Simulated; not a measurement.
# Ru2Ge2Nd, PBE: a self-consistent calculation at fixed positions

Program: an electronic-structure code (development build), plane waves with its own PAW datasets. The cell is strained, with displaced atoms. It was generated, and needn't be a real material.

## Input

Lengths are in Å, energies in eV and positions fractional. Keys for the starting density, mixing and convergence are left out.

```yaml
crystal:
  lattice:
    - [0.162895, 4.044364, -0.027724]
    - [4.123878, 0.162895, 0.077781]
    - [2.052946, 2.135866, -4.741445]
  atoms:
    - { symbol: Ru, position: [0.720389, 0.241291, 0.478256] }
    - { symbol: Ru, position: [0.231263, 0.788539, 0.498501] }
    - { symbol: Ge, position: [0.399184, 0.333004, 0.249566] }
    - { symbol: Ge, position: [0.603938, 0.629528, 0.733112] }
    - { symbol: Nd, position: [0.964326, 0.989178, 0.026794] }
kpoints:
  mp_grid: { grid: [5, 5, 4], shift: [0.5, 0.0, 0.5] }
magnetization:
  spin_polarized: false
scf:
  occupations: { method: fermi_dirac }
  lower_state_search: "off"
hamiltonian:
  pseudopotentials: { kind: paw }
  xc: pbe
basis:
  ecutwfc: 420
```

## Result

- Free energy: -27677.2189 eV per cell, -5535.4438 eV per atom (its zero depends on the PAW datasets)
- Energy extrapolated to zero smearing: -27676.9673 eV per cell
- Valence electrons: 74
- k-points at the start of the run: 50
- Spin: not polarised

Electrons near each atom are the smooth valence density's integral over a sphere (radii in Å: Ru 1.40, Ge 1.40, Nd 1.40). The spheres may overlap, only waves up to 11 Å⁻¹ are summed, and the values aren't ionic charges.

| Atom | Electrons |
|---|---|
| Ru 1 | 15.82 |
| Ru 2 | 15.78 |
| Ge 3 | 14.28 |
| Ge 4 | 13.81 |
| Nd 5 | 11.72 |

Long-wave Fourier components of the smooth valence density, as the integral over the cell of the density times exp(-iG·r), in electrons:

| h k l | d, Å | Re | Im |
|---|---|---|---|
| 0 0 1 | 4.763 | -17.2 | -3.67 |
| 0 1 0 | 3.829 | -1.00 | -1.30 |
| 1 0 1 | 3.736 | -1.50 | 0.46 |
| 0 1 1 | 3.723 | -13.0 | -3.61 |
| 1 0 0 | 3.694 | -9.99 | 1.90 |
| 1 1 1 | 3.002 | 6.91 | 1.47 |
| 1 -1 0 | 2.771 | 6.01 | -5.73 |
| 0 1 -1 | 2.562 | 18.3 | 2.38 |
| 1 1 0 | 2.559 | 21.0 | 2.41 |
| 1 1 2 | 2.521 | 18.4 | 2.54 |
| 1 0 2 | 2.515 | 17.3 | 0.12 |
| 1 0 -1 | 2.476 | 15.0 | 1.12 |
| 0 1 2 | 2.468 | 20.2 | 1.54 |
| 1 -1 1 | 2.435 | 13.7 | 5.24 |

This state isn't known to be the ground state. Spin polarisation was switched off, and a magnetic state may lie much lower.
